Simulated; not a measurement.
# Pt2H7K4, a composed functional: a self-consistent calculation at fixed positions

Program: an electronic-structure code (development build), plane waves with its own PAW datasets. The cell is a crystal's, with a point defect. It was generated, and needn't be a real material.

## Input

Lengths are in Å, energies in eV and positions fractional. Keys for the starting density, mixing and convergence are left out.

```yaml
crystal:
  lattice:
    - [5.671378, -0.094781, 0.073287]
    - [-0.094781, 5.769518, 0.039204]
    - [0.106149, 0.056784, 8.088347]
  atoms:
    - { symbol: Pt, position: [0.001723, 0.016271, 0.015648] }
    - { symbol: Pt, position: [0.477191, 0.502162, 0.504603] }
    - { symbol: H, position: [0.201957, 0.185003, 0.990825] }
    - { symbol: H, position: [0.778864, 0.79627, 0.988276] }
    - { symbol: H, position: [0.703478, 0.292653, 0.51853] }
    - { symbol: H, position: [0.995003, 0.998064, 0.210548] }
    - { symbol: H, position: [0.506933, 0.489522, 0.688729] }
    - { symbol: H, position: [0.473945, 0.515078, 0.303198] }
    - { symbol: H, position: [0.976455, 0.992719, 0.799422] }
    - { symbol: K, position: [0.022009, 0.477037, 0.248789] }
    - { symbol: K, position: [0.001028, 0.471307, 0.737381] }
    - { symbol: K, position: [0.495955, 0.006111, 0.242639] }
    - { symbol: K, position: [0.520307, 0.02116, 0.740513] }
kpoints:
  mp_grid: { grid: [3, 3, 3], shift: [0.5, 0.0, 0.0] }
magnetization:
  spin_polarized: false
scf:
  occupations: { method: gaussian, width: 0.0132 }
  lower_state_search: "off"
hamiltonian:
  pseudopotentials: { kind: paw }
  xc:
    exchange: { pbe: { weight: 1.0, kappa: 0.924, mu: 0.114 } }
    correlation: pbe
total_charge: -2
basis:
  ecutwfc: 420
```

## Result

- Free energy: -30850.1638 eV per cell, -2373.0895 eV per atom (its zero depends on the PAW datasets)
- Energy extrapolated to zero smearing: -30850.1636 eV per cell
- Valence electrons: 81
- k-points at the start of the run: 14
- Spin: not polarised

Electrons near each atom are the smooth valence density's integral over a sphere (radii in Å: Pt 1.40, H 0.66, K 1.40). The spheres may overlap, only waves up to 11 Å⁻¹ are summed, and the values aren't ionic charges.

| Atom | Electrons |
|---|---|
| Pt 1 | 17.47 |
| Pt 2 | 17.34 |
| H 3 | 0.82 |
| H 4 | 0.63 |
| H 5 | 0.63 |
| H 6 | 0.74 |
| H 7 | 0.80 |
| H 8 | 0.72 |
| H 9 | 0.64 |
| K 10 | 7.88 |
| K 11 | 7.88 |
| K 12 | 7.88 |
| K 13 | 7.88 |

Long-wave Fourier components of the smooth valence density, as its integral over the cell times exp(-iG·r), in electrons:

| h k l | d, Å | Re | Im |
|---|---|---|---|
| 0 0 1 | 8.086 | -0.04 | -1.00 |
| 0 1 0 | 5.767 | 0.37 | -5.76 |
| 1 0 0 | 5.668 | 0.29 | -1.80 |
| 0 1 1 | 4.727 | 32.4 | -2.56 |
| 1 0 1 | 4.700 | 28.1 | -0.56 |
| 0 1 -1 | 4.663 | 30.4 | 1.13 |
| 1 0 -1 | 4.585 | 32.3 | 2.96 |
| 1 -1 0 | 4.111 | 6.28 | 5.79 |
| 0 0 2 | 4.043 | 1.98 | -5.86 |
| 1 1 0 | 3.976 | 5.19 | 0.88 |
| 1 -1 1 | 3.678 | 3.18 | -1.58 |
| 1 -1 -1 | 3.652 | 2.18 | 0.43 |
| 1 1 1 | 3.609 | -2.62 | -3.86 |
| 1 1 -1 | 3.529 | -1.17 | -2.68 |

This state isn't known to be the ground state.
